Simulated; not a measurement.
# Co2N4C2, a composed functional: a self-consistent calculation at fixed positions

Program: an electronic-structure code (development build), plane waves with its own PAW datasets. The cell is disordered. It was generated, and needn't be a real material.

## Input

Lengths are in Å, energies in eV and positions fractional. Keys for the starting density, mixing and convergence are left out.

```yaml
crystal:
  lattice:
    - [4.335999, 0.904957, -0.970322]
    - [0.382949, 5.231493, 0.754397]
    - [-0.118624, 0.774854, 4.32722]
  atoms:
    - { symbol: Co, position: [0.436609, 0.520643, 0.719947] }
    - { symbol: Co, position: [0.825141, 0.857062, 0.60221] }
    - { symbol: "N", position: [0.528527, 0.676432, 0.181972] }
    - { symbol: "N", position: [0.14321, 0.936639, 0.218961] }
    - { symbol: "N", position: [0.845516, 0.307235, 0.259675] }
    - { symbol: "N", position: [0.295487, 0.150629, 0.569469] }
    - { symbol: C, position: [0.659729, 0.023079, 0.004777] }
    - { symbol: C, position: [0.014035, 0.321543, 0.837425] }
kpoints:
  mp_grid: { grid: [4, 4, 5], shift: [0.5, 0.0, 0.5] }
magnetization:
  spin_polarized: false
scf:
  occupations: { method: fermi_dirac, width: 0.0133 }
  lower_state_search: "off"
hamiltonian:
  pseudopotentials: { kind: paw }
  xc: { exchange: r2scan, correlation: pbe }
basis:
  ecutwfc: 500
```

## Result

- Free energy: -12277.3113 eV per cell, -1534.6639 eV per atom (its zero depends on the PAW datasets)
- Energy extrapolated to zero smearing: -12277.3094 eV per cell
- Valence electrons: 62
- k-points at the start of the run: 40
- Spin: not polarised

Electrons near each atom are the smooth valence density's integral over a sphere (radii in Å: Co 1.39, N 1.02, C 1.06). The spheres may overlap, only waves up to 11 Å⁻¹ are summed, and the values aren't ionic charges.

| Atom | Electrons |
|---|---|
| Co 1 | 16.06 |
| Co 2 | 15.97 |
| N 3 | 4.33 |
| N 4 | 4.33 |
| N 5 | 4.31 |
| N 6 | 4.30 |
| C 7 | 3.18 |
| C 8 | 3.06 |

Long-wave Fourier components of the smooth valence density, as the integral over the cell of the density times exp(-iG·r), in electrons:

| h k l | d, Å | Re | Im |
|---|---|---|---|
| 0 1 0 | 4.769 | -0.80 | 8.27 |
| 1 0 0 | 4.207 | -5.74 | 6.37 |
| 0 0 1 | 3.989 | -11.1 | 14.9 |
| 0 1 1 | 3.860 | -8.11 | -14.9 |
| 1 1 0 | 3.821 | 8.09 | 6.64 |
| 1 0 -1 | 3.453 | -3.26 | 3.75 |
| 1 -1 -1 | 2.885 | -5.96 | -16.2 |
| 1 1 1 | 2.805 | -10.4 | -7.56 |
| 1 -1 0 | 2.748 | 21.5 | 9.40 |
| 1 1 -1 | 2.716 | 17.7 | -10.2 |
| 0 1 -1 | 2.612 | 0.11 | 2.26 |
| 1 0 1 | 2.542 | -2.27 | -10.8 |
| 0 2 1 | 2.505 | -0.52 | 3.23 |
| 1 2 0 | 2.437 | -23.0 | 6.30 |

This state isn't known to be the ground state. Spin polarisation was switched off, and a magnetic state may lie much lower.
